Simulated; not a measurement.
# BaTe2Ni2, a composed functional: a self-consistent calculation at fixed positions

Program: an electronic-structure code (development build), plane waves with its own PAW datasets. The cell is a known structure type with other elements put in, then strained and with its atoms displaced. It was generated, and needn't be a real material.

## Input

Lengths are in Å, energies in eV and positions fractional. Keys for the starting density, mixing and convergence are left out.

```yaml
crystal:
  lattice:
    - [-0.021187, 4.226678, 0.050506]
    - [4.295094, -0.021187, -0.045683]
    - [2.212035, 2.019737, -6.936366]
  atoms:
    - { symbol: Ba, position: [0.074729, 0.108469, 0.997938], spin: 0.0 }
    - { symbol: Te, position: [0.39479, 0.401167, 0.306858], spin: 0.0 }
    - { symbol: Te, position: [0.616242, 0.678513, 0.664079], spin: 0.0 }
    - { symbol: Ni, position: [0.762878, 0.168959, 0.509419], spin: 2.0 }
    - { symbol: Ni, position: [0.188396, 0.815129, 0.519277], spin: 2.0 }
kpoints:
  mp_grid: { grid: [5, 5, 3], shift: [0, 0, 0] }
magnetization:
  spin_polarized: true
scf:
  occupations: { method: fermi_dirac }
hamiltonian:
  pseudopotentials: { kind: paw }
  xc: { preset: r2scan0, exx: 0.14 }
basis:
  ecutwfc: 500
```

## Result

- Free energy: -31643.5041 eV per cell, -6328.7008 eV per atom (its zero depends on the PAW datasets)
- Energy extrapolated to zero smearing: -31643.4932 eV per cell
- Valence electrons: 78
- k-points at the start of the run: 38
- Spin: collinear
- Total spin moment of the cell: about 1.9 μB

Electrons near each atom are the smooth valence density's integral over a sphere (radii in Å: Ba 1.40, Te 1.40, Ni 1.38). The spheres may overlap, only waves up to 11 Å⁻¹ are summed, and the values aren't ionic charges. The spin moments are the program's own, from other spheres that don't overlap.

| Atom | Electrons | Spin moment, μB |
|---|---|---|
| Ba 1 | 7.32 | 0.03 |
| Te 2 | 14.30 | 0.07 |
| Te 3 | 14.69 | 0.04 |
| Ni 4 | 18.18 | 0.66 |
| Ni 5 | 17.92 | 0.88 |

Long-wave Fourier components of the smooth valence density, as its integral over the cell times exp(-iG·r), in electrons:

| h k l | d, Å | Re | Im |
|---|---|---|---|
| 0 0 1 | 6.936 | -38.4 | 2.03 |
| 0 1 1 | 4.127 | -20.0 | -1.17 |
| 0 1 0 | 4.078 | 2.97 | 1.07 |
| 1 0 0 | 4.069 | -6.38 | -0.65 |
| 1 0 1 | 4.016 | -7.31 | -3.04 |
| 0 0 2 | 3.468 | 19.6 | -7.54 |
| 0 1 2 | 3.180 | 36.5 | -5.45 |
| 1 0 -1 | 3.157 | 13.8 | -5.77 |
| 0 1 -1 | 3.114 | 8.90 | -10.2 |
| 1 0 2 | 3.083 | 26.6 | 1.17 |
| 1 -1 0 | 3.026 | 0.72 | 2.63 |
| 1 1 1 | 2.998 | -8.20 | -9.39 |
| 1 -1 -1 | 2.807 | 17.7 | 3.78 |
| 1 1 0 | 2.754 | 26.3 | 2.58 |

This state isn't known to be the ground state.
